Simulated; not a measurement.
# VF3K, r2SCANh: a self-consistent calculation at fixed positions

Program: an electronic-structure code (development build), plane waves with its own PAW datasets. The cell is strained, with displaced atoms. It was generated, and needn't be a real material.

## Input

Lengths are in Å, energies in eV and positions fractional. Keys for the starting density, mixing and convergence are left out.

```yaml
crystal:
  lattice:
    - [4.056074, 0.042065, -0.002224]
    - [0.042065, 4.033247, -0.094993]
    - [-0.002224, -0.094993, 4.303999]
  atoms:
    - { symbol: V, position: [0.507061, 0.539463, 0.500375], spin: 2.0 }
    - { symbol: F, position: [0.489976, 0.508725, 0.997998] }
    - { symbol: F, position: [0.977422, 0.499907, 0.503339] }
    - { symbol: F, position: [0.509601, 0.994357, 0.513952] }
    - { symbol: K, position: [0.004805, 0.985188, 0.032023] }
kpoints:
  mp_grid: { grid: [3, 3, 3], shift: [0, 0, 0] }
magnetization:
  spin_polarized: true
scf:
  occupations: { method: fermi_dirac, width: 0.0646 }
hamiltonian:
  pseudopotentials: { kind: paw }
  xc: r2scanh
basis:
  ecutwfc: 500
```

## Result

The hybrid ran on the mesh above. Its free energy and density were then corrected to a 5×5×4 mesh, by adding the change that an r2SCAN run showed between the two meshes.

- Free energy: -6894.2064 eV per cell, -1378.8413 eV per atom (its zero depends on the PAW datasets)
- Valence electrons: 43
- k-points at the start of the run: 14
- Spin: collinear
- Total spin moment of the cell: about 3.0 μB

Electrons near each atom are the smooth valence density's integral over a sphere (radii in Å: V 1.40, F 0.96, K 1.40). The spheres may overlap, only waves up to 11 Å⁻¹ are summed, and the values aren't ionic charges. The spin moments are the program's own, from other spheres that don't overlap.

| Atom | Electrons | Spin moment, μB |
|---|---|---|
| V 1 | 12.62 | 2.04 |
| F 2 | 6.75 | 0.02 |
| F 3 | 6.80 | 0.04 |
| F 4 | 6.82 | 0.05 |
| K 5 | 7.82 | 0.00 |

Long-wave Fourier components of the smooth valence density, as its integral over the cell times exp(-iG·r), in electrons:

| h k l | d, Å | Re | Im |
|---|---|---|---|
| 0 0 1 | 4.301 | -10.1 | -0.51 |
| 1 0 0 | 4.055 | -9.87 | 1.11 |
| 0 1 0 | 4.029 | -9.55 | 3.56 |
| 0 1 -1 | 3.010 | 7.50 | -0.78 |
| 1 0 -1 | 2.951 | 7.78 | -0.53 |
| 1 0 1 | 2.950 | 7.63 | -3.43 |
| 1 1 0 | 2.889 | 7.32 | -2.66 |
| 0 1 1 | 2.876 | 7.32 | -2.15 |
| 1 -1 0 | 2.829 | 7.31 | 1.45 |
| 1 1 -1 | 2.435 | 11.4 | 4.21 |
| 1 -1 1 | 2.399 | 11.0 | -2.37 |
| 1 1 1 | 2.362 | 11.2 | 1.66 |
| 1 -1 -1 | 2.330 | 10.9 | 0.08 |
| 0 0 2 | 2.150 | 22.4 | -2.16 |

This state isn't known to be the ground state. A hybrid can settle in a wrong state on a partly filled d or f shell, so these values are doubtful.
